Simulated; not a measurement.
# Co2Ni4O8, a composed functional: a self-consistent calculation at fixed positions

Program: an electronic-structure code (development build), plane waves with its own PAW datasets. The cell is a known structure type with other elements put in, at an estimated volume. It was generated, and needn't be a real material.

## Input

Lengths are in Å, energies in eV and positions fractional. Keys for the starting density, mixing and convergence are left out.

```yaml
crystal:
  lattice:
    - [0.0, 5.444038, 0.0]
    - [5.444038, 0.0, 0.0]
    - [2.722019, 2.722019, -4.393668]
  atoms:
    - { symbol: Co, position: [0.0, 0.0, 0.0], spin: 3.0 }
    - { symbol: Co, position: [0.75, 0.25, 0.5], spin: 3.0 }
    - { symbol: Ni, position: [0.875, 0.625, 0.75], spin: 2.0 }
    - { symbol: Ni, position: [0.375, 0.625, 0.25], spin: 2.0 }
    - { symbol: Ni, position: [0.375, 0.625, 0.75], spin: 2.0 }
    - { symbol: Ni, position: [0.375, 0.125, 0.25], spin: 2.0 }
    - { symbol: O, position: [0.613, 0.386, 0.228] }
    - { symbol: O, position: [0.136, 0.409, 0.728] }
    - { symbol: O, position: [0.159, 0.386, 0.228] }
    - { symbol: O, position: [0.136, 0.863, 0.728] }
    - { symbol: O, position: [0.137, 0.864, 0.272] }
    - { symbol: O, position: [0.614, 0.387, 0.772] }
    - { symbol: O, position: [0.591, 0.864, 0.272] }
    - { symbol: O, position: [0.614, 0.841, 0.772] }
kpoints:
  mp_grid: { grid: [4, 4, 4], shift: [0.0, 0.0, 0.5] }
magnetization:
  spin_polarized: true
scf:
  occupations: { method: fermi_dirac }
hamiltonian:
  pseudopotentials: { kind: paw }
  xc: { exchange: slater, correlation: pbe }
basis:
  ecutwfc: 420
```

## Result

- Free energy: -37411.1315 eV per cell, -2672.2237 eV per atom (its zero depends on the PAW datasets)
- Energy extrapolated to zero smearing: -37411.0170 eV per cell
- Valence electrons: 154
- k-points at the start of the run: 11
- Spin: collinear
- Total spin moment of the cell: about 2.4 μB

Electrons near each atom are the smooth valence density's integral over a sphere (radii in Å: Co 1.39, Ni 1.38, O 0.95). The spheres may overlap, only waves up to 11 Å⁻¹ are summed, and the values aren't ionic charges. The spin moments are the program's own, from other spheres that don't overlap.

| Atom | Electrons | Spin moment, μB |
|---|---|---|
| Co 1 | 17.12 | 2.05 |
| Co 2 | 17.12 | 2.05 |
| Ni 3 | 19.02 | -0.54 |
| Ni 4 | 19.02 | -0.54 |
| Ni 5 | 19.02 | -0.54 |
| Ni 6 | 19.02 | -0.54 |
| O 7 | 5.66 | 0.01 |
| O 8 | 5.66 | 0.01 |
| O 9 | 5.66 | 0.01 |
| O 10 | 5.66 | 0.01 |
| O 11 | 5.66 | 0.01 |
| O 12 | 5.66 | 0.01 |
| O 13 | 5.66 | 0.01 |
| O 14 | 5.66 | 0.01 |

Long-wave Fourier components of the smooth valence density, as its integral over the cell times exp(-iG·r), in electrons:

| h k l | d, Å | Re | Im |
|---|---|---|---|
| 0 1 0 | 4.628 | -10.7 | 10.7 |
| 0 1 1 | 4.628 | -10.7 | -10.7 |
| 1 0 0 | 4.628 | -10.7 | -10.7 |
| 1 0 1 | 4.628 | -10.7 | 10.7 |
| 1 1 0 | 2.895 | 25.0 | 0.00 |
| 1 1 2 | 2.895 | 25.0 | 0.00 |
| 1 -1 1 | 2.895 | 25.0 | 0.00 |
| 1 -1 -1 | 2.895 | 25.0 | 0.00 |
| 0 2 1 | 2.722 | 24.2 | 0.00 |
| 2 0 1 | 2.722 | 24.2 | 0.00 |
| 0 1 2 | 2.579 | 28.3 | -28.3 |
| 0 1 -1 | 2.579 | 28.3 | 28.3 |
| 1 0 2 | 2.579 | 28.3 | 28.3 |
| 1 0 -1 | 2.579 | 28.3 | -28.3 |

This state isn't known to be the ground state.
